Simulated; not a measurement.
# TmSb, PBE: a self-consistent calculation at fixed positions

Program: an electronic-structure code (development build), plane waves with its own PAW datasets. The cell is a known structure type with other elements put in, then strained and with its atoms displaced. It was generated, and needn't be a real material.

## Input

Lengths are in Å, energies in eV and positions fractional. Keys for the starting density, mixing and convergence are left out.

```yaml
crystal:
  lattice:
    - [0.014138, 3.044029, 3.000837]
    - [3.037872, 0.007396, 3.00758]
    - [3.041921, 3.054821, 0.003346]
  atoms:
    - { symbol: Tm, position: [0.036352, 0.962078, 0.043667] }
    - { symbol: Sb, position: [0.50333, 0.513428, 0.433129] }
kpoints:
  mp_grid: { grid: [5, 5, 5], shift: [0.5, 0.0, 0.5] }
magnetization:
  spin_polarized: false
scf:
  occupations: { method: fermi_dirac }
  lower_state_search: "off"
hamiltonian:
  pseudopotentials: { kind: paw }
  xc: pbe
basis:
  ecutwfc: 420
```

## Result

- Free energy: -19396.9129 eV per cell, -9698.4564 eV per atom (its zero depends on the PAW datasets)
- Energy extrapolated to zero smearing: -19396.7291 eV per cell
- Valence electrons: 38
- k-points at the start of the run: 63
- Spin: not polarised

Electrons near each atom are the smooth valence density's integral over a sphere (radii in Å: Tm 1.40, Sb 1.40). The spheres may overlap, only waves up to 11 Å⁻¹ are summed, and the values aren't ionic charges.

| Atom | Electrons |
|---|---|
| Tm 1 | 20.97 |
| Sb 2 | 13.38 |

Long-wave Fourier components of the smooth valence density, as its integral over the cell times exp(-iG·r), in electrons:

| h k l | d, Å | Re | Im |
|---|---|---|---|
| 1 1 1 | 3.505 | 6.91 | -7.61 |
| 0 0 1 | 3.499 | 7.24 | -8.77 |
| 0 1 0 | 3.493 | 6.56 | 4.89 |
| 1 0 0 | 3.483 | 6.57 | -3.66 |
| 1 0 1 | 3.046 | 22.2 | -4.11 |
| 0 1 1 | 3.033 | 24.3 | 2.40 |
| 1 1 0 | 3.002 | 24.6 | -0.78 |
| 1 1 2 | 2.155 | 15.4 | -2.14 |
| 1 -1 0 | 2.143 | 17.3 | -5.17 |
| 0 1 -1 | 2.139 | 16.3 | 3.03 |
| 1 2 1 | 2.137 | 18.5 | 1.11 |
| 2 1 1 | 2.137 | 16.9 | -4.03 |
| 1 0 -1 | 2.130 | 18.0 | -2.11 |
| 1 0 2 | 1.837 | 4.07 | -11.3 |

This state isn't known to be the ground state.
